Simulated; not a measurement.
# IrLiS4Zn, PBE with spin-orbit coupling: a self-consistent calculation at fixed positions

Program: an electronic-structure code (development build), plane waves with its own PAW datasets. The cell is a known structure type with other elements put in, at an estimated volume. It was generated, and needn't be a real material.

## Input

Lengths are in Å, energies in eV and positions fractional. Keys for the starting density, mixing and convergence are left out.

```yaml
crystal:
  lattice:
    - [0.0, 5.728586, 0.0]
    - [5.728586, 0.0, 0.0]
    - [2.864293, 2.864293, -4.449687]
  atoms:
    - { symbol: Ir, position: [0.75, 0.25, 0.5], spin: 1, spin_axis: [0.47601, 0.47601, -0.73948] }
    - { symbol: Li, position: [0.5, 0.5, 0.0] }
    - { symbol: S, position: [0.412, 0.9223, 0.7304] }
    - { symbol: S, position: [0.0777, 0.1424, 0.2696] }
    - { symbol: S, position: [0.8576, 0.3473, 0.7304] }
    - { symbol: S, position: [0.6527, 0.588, 0.2696] }
    - { symbol: Zn, position: [0.0, 0.0, 0.0] }
kpoints:
  mp_grid: { grid: [4, 4, 4], shift: [0.0, 0.0, 0.0] }
magnetization:
  noncollinear: true
  spin_orbit: true
scf:
  occupations: { method: cold, width: 0.1841 }
hamiltonian:
  pseudopotentials: { kind: paw_fr }
  xc: pbe
basis:
  ecutwfc: 420
```

## Result

- Free energy: -19100.3003 eV per cell, -2728.6143 eV per atom (its zero depends on the PAW datasets)
- Energy extrapolated to zero smearing: -19100.3003 eV per cell
- Valence electrons: 56
- k-points at the start of the run: 64
- Spin: spinor wavefunctions, with every site's spin moment under 0.01 μB

Electrons near each atom are the smooth valence density's integral over a sphere (radii in Å: Ir 1.40, Li 1.40, S 1.32, Zn 1.40). The spheres may overlap, only waves up to 11 Å⁻¹ are summed, and the values aren't ionic charges.

| Atom | Electrons |
|---|---|
| Ir 1 | 17.19 |
| Li 2 | 2.92 |
| S 3 | 5.73 |
| S 4 | 5.73 |
| S 5 | 5.73 |
| S 6 | 5.73 |
| Zn 7 | 11.49 |

Long-wave Fourier components of the smooth valence density, as its integral over the cell times exp(-iG·r), in electrons:

| h k l | d, Å | Re | Im |
|---|---|---|---|
| 0 1 0 | 4.817 | 8.20 | -16.1 |
| 0 1 1 | 4.817 | 8.20 | 16.1 |
| 1 0 0 | 4.817 | 8.20 | 16.1 |
| 1 0 1 | 4.817 | 8.20 | -16.1 |
| 0 0 1 | 4.450 | -2.90 | 0.00 |
| 1 1 1 | 4.051 | -1.21 | 0.00 |
| 1 -1 0 | 4.051 | -1.21 | 0.00 |
| 1 1 0 | 2.995 | 20.1 | -9.95 |
| 1 1 2 | 2.995 | 20.1 | 9.95 |
| 1 -1 1 | 2.995 | 20.1 | -9.95 |
| 1 -1 -1 | 2.995 | 20.1 | 9.95 |
| 0 2 1 | 2.864 | 10.6 | 0.00 |
| 2 0 1 | 2.864 | 10.6 | 0.00 |
| 0 1 2 | 2.634 | 5.83 | -7.55 |

This state isn't known to be the ground state.
